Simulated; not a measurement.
# Cu2Se4, a composed functional: a self-consistent calculation at fixed positions

Program: an electronic-structure code (development build), plane waves with its own PAW datasets. The cell is a known structure type with other elements put in, at an estimated volume. It was generated, and needn't be a real material.

## Input

Lengths are in Å, energies in eV and positions fractional. Keys for the starting density, mixing and convergence are left out.

```yaml
crystal:
  lattice:
    - [3.64216, 0.0, 0.0]
    - [0.0, 4.881003, 0.0]
    - [0.0, 0.0, 5.822361]
  atoms:
    - { symbol: Cu, position: [0.0, 0.0, 0.0], spin: 1.0 }
    - { symbol: Cu, position: [0.5, 0.5, 0.5], spin: 1.0 }
    - { symbol: Se, position: [0.0, 0.21, 0.37], spin: 0.0 }
    - { symbol: Se, position: [0.5, 0.29, 0.87], spin: 0.0 }
    - { symbol: Se, position: [0.0, 0.79, 0.63], spin: 0.0 }
    - { symbol: Se, position: [0.5, 0.71, 0.13], spin: 0.0 }
kpoints:
  mp_grid: { grid: [3, 2, 2], shift: [0, 0, 0] }
magnetization:
  spin_polarized: true
scf:
  occupations: { method: fermi_dirac, width: 0.106 }
hamiltonian:
  pseudopotentials: { kind: paw }
  xc:
    exchange: pbe
    correlation: pbe
    exx: { coeff: 0.406, omega: 0.295 }
basis:
  ecutwfc: 420
```

## Result

The hybrid ran on the mesh above. Its free energy and density were then corrected to a 5×4×3 mesh, by adding the change that a PBE run showed between the two meshes.

- Free energy: -35132.3331 eV per cell, -5855.3888 eV per atom (its zero depends on the PAW datasets)
- Valence electrons: 102
- k-points at the start of the run: 8
- Spin: collinear, with every site's spin moment under 0.01 μB

Electrons near each atom are the smooth valence density's integral over a sphere (radii in Å: Cu 1.40, Se 1.40). The spheres may overlap, only waves up to 11 Å⁻¹ are summed, and the values aren't ionic charges.

| Atom | Electrons |
|---|---|
| Cu 1 | 19.05 |
| Cu 2 | 19.05 |
| Se 3 | 15.05 |
| Se 4 | 15.05 |
| Se 5 | 15.05 |
| Se 6 | 15.05 |

Long-wave Fourier components of the smooth valence density, as its integral over the cell times exp(-iG·r), in electrons:

| h k l | d, Å | Re | Im |
|---|---|---|---|
| 0 1 1 | 3.740 | 23.5 | 0.00 |
| 0 1 -1 | 3.740 | 23.5 | 0.00 |
| 1 0 1 | 3.088 | -0.48 | 0.00 |
| 1 0 -1 | 3.088 | -0.48 | 0.00 |
| 1 1 0 | 2.919 | 39.5 | 0.00 |
| 1 -1 0 | 2.919 | 39.5 | 0.00 |
| 0 0 2 | 2.911 | 26.2 | 0.00 |
| 1 1 1 | 2.610 | -27.6 | 0.00 |
| 1 1 -1 | 2.610 | 27.6 | 0.00 |
| 1 -1 1 | 2.610 | 27.6 | 0.00 |
| 1 -1 -1 | 2.610 | -27.6 | 0.00 |
| 0 1 2 | 2.500 | 36.8 | 0.00 |
| 0 1 -2 | 2.500 | -36.8 | 0.00 |
| 0 2 0 | 2.441 | -6.61 | 0.00 |

This state isn't known to be the ground state.
